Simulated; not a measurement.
# Cd2Se4, a composed functional: a self-consistent calculation at fixed positions

Program: an electronic-structure code (development build), plane waves with its own PAW datasets. The cell is a known structure type with other elements put in, then strained and with its atoms displaced. It was generated, and needn't be a real material.

## Input

Lengths are in Å, energies in eV and positions fractional. Keys for the starting density, mixing and convergence are left out.

```yaml
crystal:
  lattice:
    - [0.005889, 4.715208, -0.004351]
    - [4.672041, -2.351738, -0.003209]
    - [-0.424696, 2.3643, -7.841825]
  atoms:
    - { symbol: Cd, position: [0.136352, 0.756488, 0.750844] }
    - { symbol: Cd, position: [0.883986, 0.236541, 0.250979] }
    - { symbol: Se, position: [0.795141, 0.783502, 0.472111] }
    - { symbol: Se, position: [0.495346, 0.704463, 0.030478] }
    - { symbol: Se, position: [0.209958, 0.199715, 0.526989] }
    - { symbol: Se, position: [0.519161, 0.293678, 0.976018] }
kpoints:
  mp_grid: { grid: [5, 4, 3], shift: [0.5, 0.5, 0.0] }
magnetization:
  spin_polarized: false
scf:
  occupations: { method: fermi_dirac, width: 0.0282 }
  lower_state_search: "off"
hamiltonian:
  pseudopotentials: { kind: paw }
  xc:
    exchange: { pbe: { weight: 1.0, kappa: 0.634, mu: 0.2217 } }
    correlation: pbe
basis:
  ecutwfc: 420
```

## Result

- Free energy: -38371.5179 eV per cell, -6395.2530 eV per atom (its zero depends on the PAW datasets)
- Energy extrapolated to zero smearing: -38371.5121 eV per cell
- Valence electrons: 104
- k-points at the start of the run: 30
- Spin: not polarised

Electrons near each atom are the smooth valence density's integral over a sphere (radii in Å: Cd 1.40, Se 1.40). The spheres may overlap, only waves up to 11 Å⁻¹ are summed, and the values aren't ionic charges.

| Atom | Electrons |
|---|---|
| Cd 1 | 18.48 |
| Cd 2 | 18.48 |
| Se 3 | 14.96 |
| Se 4 | 15.08 |
| Se 5 | 14.95 |
| Se 6 | 15.08 |

Long-wave Fourier components of the smooth valence density, as its integral over the cell times exp(-iG·r), in electrons:

| h k l | d, Å | Re | Im |
|---|---|---|---|
| 0 0 1 | 7.840 | -0.02 | -0.69 |
| 0 1 0 | 4.668 | 1.65 | 0.37 |
| 0 1 -1 | 4.109 | 9.60 | 0.04 |
| 1 0 0 | 4.092 | 3.49 | -0.37 |
| 1 -1 1 | 4.087 | 7.74 | -1.17 |
| 1 0 1 | 4.046 | -5.22 | 0.14 |
| 1 -1 0 | 4.035 | 9.51 | -0.20 |
| 0 1 1 | 3.920 | -35.8 | -0.58 |
| 0 0 2 | 3.920 | 15.9 | -0.47 |
| 1 -1 2 | 3.318 | 52.4 | -4.31 |
| 1 0 -1 | 3.317 | -52.3 | 1.92 |
| 1 0 2 | 3.245 | -43.3 | 3.39 |
| 1 -1 -1 | 3.236 | -42.3 | 3.24 |
| 0 1 -2 | 3.084 | -1.99 | -0.07 |

This state isn't known to be the ground state.
